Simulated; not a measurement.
# Ho2Cu2OS2, PBE: a self-consistent calculation at fixed positions

Program: an electronic-structure code (development build), plane waves with its own PAW datasets. The cell is a crystal's, with a point defect. It was generated, and needn't be a real material.

## Input

Lengths are in Å, energies in eV and positions fractional. Keys for the starting density, mixing and convergence are left out.

```yaml
crystal:
  lattice:
    - [3.638863, -0.003718, 0.036215]
    - [-0.003718, 3.699015, -0.022242]
    - [0.077871, -0.047827, 8.044305]
  atoms:
    - { symbol: Ho, position: [0.243546, 0.254784, 0.151936] }
    - { symbol: Ho, position: [0.757479, 0.751456, 0.860469] }
    - { symbol: Cu, position: [0.248701, 0.775176, 0.490628] }
    - { symbol: Cu, position: [0.767824, 0.24868, 0.495273] }
    - { symbol: O, position: [0.246752, 0.758183, 0.001589] }
    - { symbol: S, position: [0.258847, 0.246422, 0.654867] }
    - { symbol: S, position: [0.760204, 0.739432, 0.331304] }
kpoints:
  mp_grid: { grid: [5, 5, 3], shift: [0.5, 0.5, 0.0] }
magnetization:
  spin_polarized: false
scf:
  occupations: { method: fermi_dirac }
  lower_state_search: "off"
hamiltonian:
  pseudopotentials: { kind: paw }
  xc: pbe
basis:
  ecutwfc: 420
```

## Result

- Free energy: -38262.6151 eV per cell, -5466.0879 eV per atom (its zero depends on the PAW datasets)
- Energy extrapolated to zero smearing: -38261.9673 eV per cell
- Valence electrons: 98
- k-points at the start of the run: 38
- Spin: not polarised

Electrons near each atom are the smooth valence density's integral over a sphere (radii in Å: Ho 1.40, Cu 1.40, O 0.95, S 1.32). The spheres may overlap, only waves up to 11 Å⁻¹ are summed, and the values aren't ionic charges.

| Atom | Electrons |
|---|---|
| Ho 1 | 19.13 |
| Ho 2 | 19.14 |
| Cu 3 | 19.27 |
| Cu 4 | 19.25 |
| O 5 | 5.80 |
| S 6 | 5.69 |
| S 7 | 5.70 |

Long-wave Fourier components of the smooth valence density, as its integral over the cell times exp(-iG·r), in electrons:

| h k l | d, Å | Re | Im |
|---|---|---|---|
| 0 0 1 | 8.043 | -12.5 | -2.84 |
| 0 0 2 | 4.021 | 25.8 | 3.10 |
| 0 1 0 | 3.699 | 2.40 | 4.83 |
| 1 0 0 | 3.638 | 3.37 | -5.13 |
| 0 1 -1 | 3.376 | 15.0 | 5.63 |
| 0 1 1 | 3.345 | -19.7 | 6.73 |
| 1 0 1 | 3.340 | -19.2 | -3.95 |
| 1 0 -1 | 3.291 | 17.2 | -3.25 |
| 0 1 -2 | 2.739 | 32.0 | 4.99 |
| 1 0 2 | 2.725 | -26.2 | -2.21 |
| 0 1 2 | 2.706 | -26.2 | 6.09 |
| 0 0 3 | 2.681 | -42.0 | -0.50 |
| 1 0 -2 | 2.672 | 28.5 | -3.02 |
| 1 -1 0 | 2.596 | -2.58 | -0.94 |

This state isn't known to be the ground state.
